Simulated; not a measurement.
# PrO3Ba, r2SCAN: a self-consistent calculation at fixed positions

Program: an electronic-structure code (development build), plane waves with its own PAW datasets. The cell is a known structure type with other elements put in, at an estimated volume. It was generated, and needn't be a real material.

## Input

Lengths are in Å, energies in eV and positions fractional. Keys for the starting density, mixing and convergence are left out.

```yaml
crystal:
  lattice:
    - [4.50211145, 0.0, 0.0]
    - [0.0, 4.50211145, 0.0]
    - [0.0, 0.0, 4.50211145]
  atoms:
    - { symbol: Pr, position: [0.0, 0.0, 0.0], spin: 1.0 }
    - { symbol: O, position: [0.5, 0.0, 0.0] }
    - { symbol: O, position: [0.0, 0.5, 0.0] }
    - { symbol: O, position: [0.0, 0.0, 0.5] }
    - { symbol: Ba, position: [0.5, 0.5, 0.5] }
kpoints:
  mp_grid: { grid: [4, 4, 4], shift: [0.5, 0.5, 0.5] }
magnetization:
  spin_polarized: true
scf:
  occupations: { method: fermi_dirac }
hamiltonian:
  pseudopotentials: { kind: paw }
  xc: r2scan
basis:
  ecutwfc: 500
```

## Result

- Free energy: -14627.3376 eV per cell, -2925.4675 eV per atom (its zero depends on the PAW datasets)
- Energy extrapolated to zero smearing: -14627.3369 eV per cell
- Valence electrons: 41
- k-points at the start of the run: 4
- Spin: collinear
- Total spin moment of the cell: about 1.0 μB

Electrons near each atom are the smooth valence density's integral over a sphere (radii in Å: Pr 1.40, O 0.95, Ba 1.40). The spheres may overlap, only waves up to 11 Å⁻¹ are summed, and the values aren't ionic charges. The spin moments are the program's own, from other spheres that don't overlap.

| Atom | Electrons | Spin moment, μB |
|---|---|---|
| Pr 1 | 10.62 | 1.14 |
| O 2 | 5.65 | -0.08 |
| O 3 | 5.65 | -0.08 |
| O 4 | 5.65 | -0.08 |
| Ba 5 | 7.27 | 0.00 |

Long-wave Fourier components of the smooth valence density, as the integral over the cell of the density times exp(-iG·r), in electrons:

| h k l | d, Å | Re | Im |
|---|---|---|---|
| 0 0 1 | 4.502 | 8.15 | 0.00 |
| 0 1 0 | 4.502 | 8.15 | 0.00 |
| 1 0 0 | 4.502 | 8.15 | 0.00 |
| 0 1 1 | 3.183 | 5.03 | 0.00 |
| 0 1 -1 | 3.183 | 5.03 | 0.00 |
| 1 0 1 | 3.183 | 5.03 | 0.00 |
| 1 0 -1 | 3.183 | 5.03 | 0.00 |
| 1 1 0 | 3.183 | 5.03 | 0.00 |
| 1 -1 0 | 3.183 | 5.03 | 0.00 |
| 1 1 1 | 2.599 | -10.4 | 0.00 |
| 1 1 -1 | 2.599 | -10.4 | 0.00 |
| 1 -1 1 | 2.599 | -10.4 | 0.00 |
| 1 -1 -1 | 2.599 | -10.4 | 0.00 |
| 0 0 2 | 2.251 | 15.5 | 0.00 |

This state isn't known to be the ground state. An open f shell has many self-consistent states, and a run often ends in a higher one.
